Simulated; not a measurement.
# Fe2Ge4, r2SCANh: a self-consistent calculation at fixed positions

Program: an electronic-structure code (development build), plane waves with its own PAW datasets. The cell is a known structure type with other elements put in, at an estimated volume. It was generated, and needn't be a real material.

## Input

Lengths are in Å, energies in eV and positions fractional. Keys for the starting density, mixing and convergence are left out.

```yaml
crystal:
  lattice:
    - [5.17706709, 0.0, 0.0]
    - [0.0, 5.80263236, 0.0]
    - [0.0, 0.0, 2.83785412]
  atoms:
    - { symbol: Fe, position: [0.0, 0.0, 0.0], spin: 4.0 }
    - { symbol: Fe, position: [0.5, 0.5, 0.5], spin: -4.0 }
    - { symbol: Ge, position: [0.1875, 0.3579, 0.0027] }
    - { symbol: Ge, position: [0.8125, 0.6421, 0.0027] }
    - { symbol: Ge, position: [0.3125, 0.8579, 0.5027] }
    - { symbol: Ge, position: [0.6875, 0.1421, 0.5027] }
kpoints:
  mp_grid: { grid: [4, 3, 6], shift: [0, 0, 0] }
magnetization:
  spin_polarized: true
scf:
  occupations: { method: gaussian, width: 0.0647 }
hamiltonian:
  pseudopotentials: { kind: paw }
  xc: r2scanh
basis:
  ecutwfc: 500
```

## Result

- Free energy: -26176.8802 eV per cell, -4362.8134 eV per atom (its zero depends on the PAW datasets)
- Energy extrapolated to zero smearing: -26176.8801 eV per cell
- Valence electrons: 88
- k-points at the start of the run: 28
- Spin: collinear
- Total spin moment of the cell: about 0.0 μB

Electrons near each atom are the smooth valence density's integral over a sphere (radii in Å: Fe 1.40, Ge 1.40). The spheres may overlap, only waves up to 11 Å⁻¹ are summed, and the values aren't ionic charges. The spin moments are the program's own, from other spheres that don't overlap.

| Atom | Electrons | Spin moment, μB |
|---|---|---|
| Fe 1 | 16.40 | 2.00 |
| Fe 2 | 16.40 | -2.00 |
| Ge 3 | 13.33 | 0.02 |
| Ge 4 | 13.33 | 0.02 |
| Ge 5 | 13.33 | -0.02 |
| Ge 6 | 13.33 | -0.02 |

Long-wave Fourier components of the smooth valence density, as the integral over the cell of the density times exp(-iG·r), in electrons:

| h k l | d, Å | Re | Im |
|---|---|---|---|
| 1 1 0 | 3.863 | 15.4 | 0.00 |
| 1 -1 0 | 3.863 | 15.4 | 0.00 |
| 0 2 0 | 2.901 | 14.5 | 0.00 |
| 2 0 0 | 2.588 | -4.16 | 0.00 |
| 0 1 1 | 2.549 | -1.26 | 0.38 |
| 0 1 -1 | 2.549 | -1.26 | -0.38 |
| 1 2 0 | 2.531 | 31.4 | 0.00 |
| 1 -2 0 | 2.531 | -31.4 | 0.00 |
| 1 0 1 | 2.489 | 33.5 | -0.22 |
| 1 0 -1 | 2.489 | 33.5 | 0.22 |
| 2 1 0 | 2.364 | -18.2 | 0.00 |
| 2 -1 0 | 2.364 | 18.2 | 0.00 |
| 1 1 1 | 2.287 | -23.2 | 0.40 |
| 1 1 -1 | 2.287 | -23.2 | -0.40 |

This state isn't known to be the ground state.
